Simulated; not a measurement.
# MnO, r2SCAN: a self-consistent calculation at fixed positions

Program: an electronic-structure code (development build), plane waves with its own PAW datasets. The cell is a known structure type with other elements put in, then strained and with its atoms displaced. It was generated, and needn't be a real material.

## Input

Lengths are in Å, energies in eV and positions fractional. Keys for the starting density, mixing and convergence are left out.

```yaml
crystal:
  lattice:
    - [3.642734, -0.03949, 0.050413]
    - [-0.061734, 5.873659, -0.184003]
    - [0.046827, -0.109331, 3.417723]
  atoms:
    - { symbol: Mn, position: [0.016, 0.004539, 0.988434] }
    - { symbol: O, position: [0.489289, 0.995442, 0.002623] }
kpoints:
  mp_grid: { grid: [5, 3, 5], shift: [0.0, 0.5, 0.5] }
magnetization:
  spin_polarized: false
scf:
  occupations: { method: fermi_dirac }
  lower_state_search: "off"
hamiltonian:
  pseudopotentials: { kind: paw }
  xc: r2scan
basis:
  ecutwfc: 500
```

## Result

- Free energy: -4468.4916 eV per cell, -2234.2458 eV per atom (its zero depends on the PAW datasets)
- Energy extrapolated to zero smearing: -4468.3987 eV per cell
- Valence electrons: 21
- k-points at the start of the run: 38
- Spin: not polarised

Electrons near each atom are the smooth valence density's integral over a sphere (radii in Å: Mn 1.40, O 0.95). The spheres may overlap, only waves up to 11 Å⁻¹ are summed, and the values aren't ionic charges.

| Atom | Electrons |
|---|---|
| Mn 1 | 14.74 |
| O 2 | 5.66 |

Long-wave Fourier components of the smooth valence density, as its integral over the cell times exp(-iG·r), in electrons:

| h k l | d, Å | Re | Im |
|---|---|---|---|
| 0 1 0 | 5.864 | 18.9 | -0.21 |
| 1 0 0 | 3.641 | 6.29 | -1.51 |
| 0 0 1 | 3.412 | 15.7 | 0.70 |
| 1 -1 0 | 3.122 | 5.95 | -0.97 |
| 1 1 0 | 3.066 | 5.85 | -1.81 |
| 0 1 -1 | 3.033 | 14.7 | -0.82 |
| 0 2 0 | 2.932 | 14.5 | -0.33 |
| 0 1 1 | 2.872 | 14.3 | 0.50 |
| 1 0 1 | 2.523 | 5.29 | -0.49 |
| 1 0 -1 | 2.457 | 5.07 | -1.89 |
| 1 -1 1 | 2.370 | 5.14 | -0.11 |
| 1 -2 0 | 2.306 | 5.09 | -0.42 |
| 0 2 -1 | 2.296 | 12.0 | -0.85 |
| 1 1 -1 | 2.292 | 4.87 | -2.12 |

This state isn't known to be the ground state.
